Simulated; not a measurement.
# CH4, a composed functional: a self-consistent calculation at fixed positions

Program: an electronic-structure code (development build), plane waves with its own PAW datasets. The system is an isolated atom, molecule or cluster in a periodic box.

## Input

Lengths are in Å, energies in eV and positions fractional. Keys for the starting density, mixing and convergence are left out.

```yaml
crystal:
  lattice:
    - [13.127458, 0.0, 0.0]
    - [0.0, 13.126789, 0.0]
    - [0.0, 0.0, 13.171357]
  atoms:
    - { symbol: C, position: [0.509479921, 0.502818271, 0.479954101] }
    - { symbol: H, position: [0.557199632, 0.546348358, 0.441324527] }
    - { symbol: H, position: [0.442800368, 0.557177077, 0.492831509] }
    - { symbol: H, position: [0.475330245, 0.442822923, 0.442218914] }
    - { symbol: H, position: [0.524395277, 0.479463584, 0.558675473] }
kpoints:
  mp_grid: { grid: [1, 1, 1], shift: [0.0, 0.0, 0.0] }
magnetization:
  spin_polarized: false
scf:
  occupations: { method: gaussian, width: 0.0544 }
  lower_state_search: "off"
hamiltonian:
  pseudopotentials: { kind: paw }
  xc: { exchange: rpbe, correlation: lyp }
basis:
  ecutwfc: 420
```

## Result

- Free energy: -317.0359 eV per cell, -63.4072 eV per atom (its zero depends on the PAW datasets)
- Energy extrapolated to zero smearing: -317.0359 eV per cell
- Valence electrons: 8
- k-points at the start of the run: 1
- Spin: not polarised

Electrons near each atom are the smooth valence density's integral over a sphere (radii in Å: C 1.06, H 0.66). The spheres may overlap, only waves up to 11 Å⁻¹ are summed, and the values aren't ionic charges.

| Atom | Electrons |
|---|---|
| C 1 | 4.70 |
| H 2 | 1.01 |
| H 3 | 0.82 |
| H 4 | 0.95 |
| H 5 | 0.86 |

Long-wave Fourier components of the smooth valence density, as its integral over the cell times exp(-iG·r), in electrons:

| h k l | d, Å | Re | Im |
|---|---|---|---|
| 0 0 1 | 13.171 | -7.58 | -0.88 |
| 1 0 0 | 13.127 | -7.64 | 0.24 |
| 0 1 0 | 13.127 | -7.62 | 0.22 |
| 1 0 1 | 9.298 | 7.26 | 0.62 |
| 1 0 -1 | 9.298 | 7.21 | -1.04 |
| 0 1 1 | 9.298 | 7.27 | 0.60 |
| 0 1 -1 | 9.298 | 7.19 | -1.05 |
| 1 1 0 | 9.282 | 7.29 | -0.43 |
| 1 -1 0 | 9.282 | 7.29 | -0.06 |
| 1 1 1 | 7.587 | -6.97 | -0.33 |
| 1 1 -1 | 7.587 | -6.85 | 1.14 |
| 1 -1 1 | 7.587 | -6.90 | -0.80 |
| 1 -1 -1 | 7.587 | -6.92 | 0.85 |
| 0 0 2 | 6.586 | 6.44 | 1.58 |

This state isn't known to be the ground state.
